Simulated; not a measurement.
# La6Ga8Br2, r2SCAN: a self-consistent calculation at fixed positions

Program: an electronic-structure code (development build), plane waves with its own PAW datasets. The cell is a known structure type with other elements put in, at an estimated volume. It was generated, and needn't be a real material.

## Input

Lengths are in Å, energies in eV and positions fractional. Keys for the starting density, mixing and convergence are left out.

```yaml
crystal:
  lattice:
    - [-4.132464, 4.132464, 5.729631]
    - [4.132464, -4.132464, 5.729631]
    - [4.132464, 4.132464, -5.729631]
  atoms:
    - { symbol: La, position: [0.25, 0.25, 0.0] }
    - { symbol: La, position: [0.75, 0.75, 0.0] }
    - { symbol: La, position: [0.66103, 0.83897, 0.5] }
    - { symbol: La, position: [0.83897, 0.33897, 0.17794] }
    - { symbol: La, position: [0.33897, 0.16103, 0.5] }
    - { symbol: La, position: [0.16103, 0.66103, 0.82206] }
    - { symbol: Ga, position: [0.34241, 0.55607, 0.5] }
    - { symbol: Ga, position: [0.55607, 0.05607, 0.21366] }
    - { symbol: Ga, position: [0.05607, 0.84241, 0.5] }
    - { symbol: Ga, position: [0.84241, 0.34241, 0.78634] }
    - { symbol: Ga, position: [0.15759, 0.65759, 0.21366] }
    - { symbol: Ga, position: [0.94393, 0.15759, 0.5] }
    - { symbol: Ga, position: [0.44393, 0.94393, 0.78634] }
    - { symbol: Ga, position: [0.65759, 0.44393, 0.5] }
    - { symbol: Br, position: [0.0, 0.0, 0.0] }
    - { symbol: Br, position: [0.5, 0.5, 0.0] }
kpoints:
  mp_grid: { grid: [3, 3, 3], shift: [0.5, 0.5, 0.5] }
magnetization:
  spin_polarized: false
scf:
  occupations: { method: cold, width: 0.0328 }
  lower_state_search: "off"
hamiltonian:
  pseudopotentials: { kind: paw }
  xc: r2scan
basis:
  ecutwfc: 500
```

## Result

- Free energy: -73512.5207 eV per cell, -4594.5325 eV per atom (its zero depends on the PAW datasets)
- Energy extrapolated to zero smearing: -73512.5209 eV per cell
- Valence electrons: 184
- k-points at the start of the run: 6
- Spin: not polarised

Electrons near each atom are the smooth valence density's integral over a sphere (radii in Å: La 1.40, Ga 1.40, Br 1.40). The spheres may overlap, only waves up to 11 Å⁻¹ are summed, and the values aren't ionic charges.

| Atom | Electrons |
|---|---|
| La 1 | 8.33 |
| La 2 | 8.33 |
| La 3 | 8.14 |
| La 4 | 8.14 |
| La 5 | 8.14 |
| La 6 | 8.14 |
| Ga 7 | 12.08 |
| Ga 8 | 12.08 |
| Ga 9 | 12.08 |
| Ga 10 | 12.08 |
| Ga 11 | 12.08 |
| Ga 12 | 12.08 |
| Ga 13 | 12.08 |
| Ga 14 | 12.08 |
| Br 15 | 6.29 |
| Br 16 | 6.29 |

Long-wave Fourier components of the smooth valence density, as its integral over the cell times exp(-iG·r), in electrons:

| h k l | d, Å | Re | Im |
|---|---|---|---|
| 0 0 1 | 5.844 | -18.1 | 0.00 |
| 1 -1 0 | 5.844 | -18.1 | 0.00 |
| 1 1 -1 | 5.730 | -48.1 | 0.00 |
| 1 -1 1 | 4.133 | -9.17 | 0.00 |
| 1 -1 -1 | 4.133 | -9.17 | 0.00 |
| 2 0 -1 | 4.091 | 15.6 | 0.00 |
| 0 2 -1 | 4.091 | 15.6 | 0.00 |
| 1 1 0 | 4.091 | 15.6 | 0.00 |
| 1 1 -2 | 4.091 | 15.6 | 0.00 |
| 0 1 1 | 3.518 | 3.78 | 0.00 |
| 0 1 -2 | 3.518 | -3.78 | 0.00 |
| 1 0 1 | 3.518 | -3.78 | 0.00 |
| 1 0 -2 | 3.518 | 3.78 | 0.00 |
| 1 -2 0 | 3.518 | -3.78 | 0.00 |

This state isn't known to be the ground state.
